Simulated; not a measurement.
# MgSi2Pt2, a composed functional: a self-consistent calculation at fixed positions

Program: an electronic-structure code (development build), plane waves with its own PAW datasets. The cell is a known structure type with other elements put in, then strained and with its atoms displaced. It was generated, and needn't be a real material.

## Input

Lengths are in Å, energies in eV and positions fractional. Keys for the starting density, mixing and convergence are left out.

```yaml
crystal:
  lattice:
    - [0.054472, 3.976844, -0.03877]
    - [3.940708, 0.054472, 0.008019]
    - [1.988085, 2.06161, -4.769175]
  atoms:
    - { symbol: Mg, position: [0.980304, 0.992105, 0.020112] }
    - { symbol: Si, position: [0.373522, 0.376026, 0.246021] }
    - { symbol: Si, position: [0.645465, 0.640615, 0.769649] }
    - { symbol: Pt, position: [0.795481, 0.224846, 0.451133] }
    - { symbol: Pt, position: [0.293837, 0.714457, 0.51017] }
kpoints:
  mp_grid: { grid: [3, 3, 3], shift: [0, 0, 0] }
magnetization:
  spin_polarized: false
scf:
  occupations: { method: fermi_dirac }
hamiltonian:
  pseudopotentials: { kind: paw }
  xc:
    exchange: pbe
    correlation: pbe
    exx: { coeff: 0.258, omega: 0.13 }
basis:
  ecutwfc: 420
```

## Result

The hybrid ran on the mesh above. Its free energy and density were then corrected to a 5×5×4 mesh, by adding the change that a PBE run showed between the two meshes.

- Free energy: -28249.3832 eV per cell, -5649.8766 eV per atom (its zero depends on the PAW datasets)
- Valence electrons: 54
- k-points at the start of the run: 14
- Spin: not polarised

Electrons near each atom are the smooth valence density's integral over a sphere (radii in Å: Mg 1.40, Si 1.40, Pt 1.40). The spheres may overlap, only waves up to 11 Å⁻¹ are summed, and the values aren't ionic charges.

| Atom | Electrons |
|---|---|
| Mg 1 | 8.93 |
| Si 2 | 4.68 |
| Si 3 | 4.13 |
| Pt 4 | 17.66 |
| Pt 5 | 17.55 |

Long-wave Fourier components of the smooth valence density, as its integral over the cell times exp(-iG·r), in electrons:

| h k l | d, Å | Re | Im |
|---|---|---|---|
| 0 0 1 | 4.753 | -19.7 | -4.59 |
| 1 0 1 | 3.693 | 9.46 | -0.44 |
| 0 1 0 | 3.645 | 4.50 | 0.32 |
| 1 0 0 | 3.642 | 5.51 | 1.06 |
| 0 1 1 | 3.634 | 1.26 | -1.54 |
| 1 1 1 | 2.838 | -11.8 | -0.64 |
| 1 -1 0 | 2.760 | -9.43 | 9.73 |
| 1 0 2 | 2.502 | 0.51 | -0.66 |
| 0 1 -1 | 2.474 | 10.8 | 1.36 |
| 0 1 2 | 2.464 | 12.0 | 1.04 |
| 1 0 -1 | 2.455 | 3.70 | 2.95 |
| 1 1 2 | 2.448 | 22.8 | 1.93 |
| 1 1 0 | 2.425 | 23.2 | -0.40 |
| 1 -1 1 | 2.405 | 22.0 | -6.10 |

This state isn't known to be the ground state.
